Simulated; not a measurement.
# FeS2K, a composed functional: a self-consistent calculation at fixed positions

Program: an electronic-structure code (development build), plane waves with its own PAW datasets. The cell is a known structure type with other elements put in, then strained and with its atoms displaced. It was generated, and needn't be a real material.

## Input

Lengths are in Å, energies in eV and positions fractional. Keys for the starting density, mixing and convergence are left out.

```yaml
crystal:
  lattice:
    - [1.891526, 3.351937, -0.06602]
    - [-1.919685, 3.368195, -0.033025]
    - [-0.05285, -2.347906, 7.166242]
  atoms:
    - { symbol: Fe, position: [0.444997, 0.558332, 0.533233] }
    - { symbol: S, position: [0.291295, 0.222288, 0.691577] }
    - { symbol: S, position: [0.685169, 0.849894, 0.334732] }
    - { symbol: K, position: [0.060008, 0.976139, 0.993941] }
kpoints:
  mp_grid: { grid: [6, 6, 3], shift: [0.5, 0.5, 0.0] }
magnetization:
  spin_polarized: false
scf:
  occupations: { method: cold, width: 0.0849 }
  lower_state_search: "off"
hamiltonian:
  pseudopotentials: { kind: paw }
  xc: { exchange: r2scan, correlation: pbesol }
basis:
  ecutwfc: 500
```

## Result

- Free energy: -7854.2353 eV per cell, -1963.5588 eV per atom (its zero depends on the PAW datasets)
- Energy extrapolated to zero smearing: -7854.2364 eV per cell
- Valence electrons: 37
- k-points at the start of the run: 54
- Spin: not polarised

Electrons near each atom are the smooth valence density's integral over a sphere (radii in Å: Fe 1.40, S 1.32, K 1.40). The spheres may overlap, only waves up to 11 Å⁻¹ are summed, and the values aren't ionic charges.

| Atom | Electrons |
|---|---|
| Fe 1 | 15.25 |
| S 2 | 5.34 |
| S 3 | 5.20 |
| K 4 | 7.87 |

Long-wave Fourier components of the smooth valence density, as its integral over the cell times exp(-iG·r), in electrons:

| h k l | d, Å | Re | Im |
|---|---|---|---|
| 0 0 1 | 7.130 | -11.3 | 3.73 |
| 0 0 2 | 3.565 | 12.7 | -3.84 |
| 1 1 -1 | 3.333 | -4.13 | -3.85 |
| 0 1 0 | 3.288 | -3.40 | 4.55 |
| 1 0 0 | 3.249 | -8.10 | -6.17 |
| 1 0 -1 | 3.182 | 10.7 | 3.40 |
| 1 1 0 | 3.177 | 11.2 | -0.53 |
| 0 1 -1 | 3.176 | 11.1 | -0.42 |
| 1 1 -2 | 2.884 | 18.2 | 2.88 |
| 0 1 1 | 2.826 | 16.9 | -6.02 |
| 1 0 1 | 2.773 | 19.6 | -0.11 |
| 1 0 -2 | 2.653 | 0.17 | -8.36 |
| 0 1 -2 | 2.626 | -4.23 | -0.30 |
| 1 1 1 | 2.604 | -4.05 | 1.08 |

This state isn't known to be the ground state.
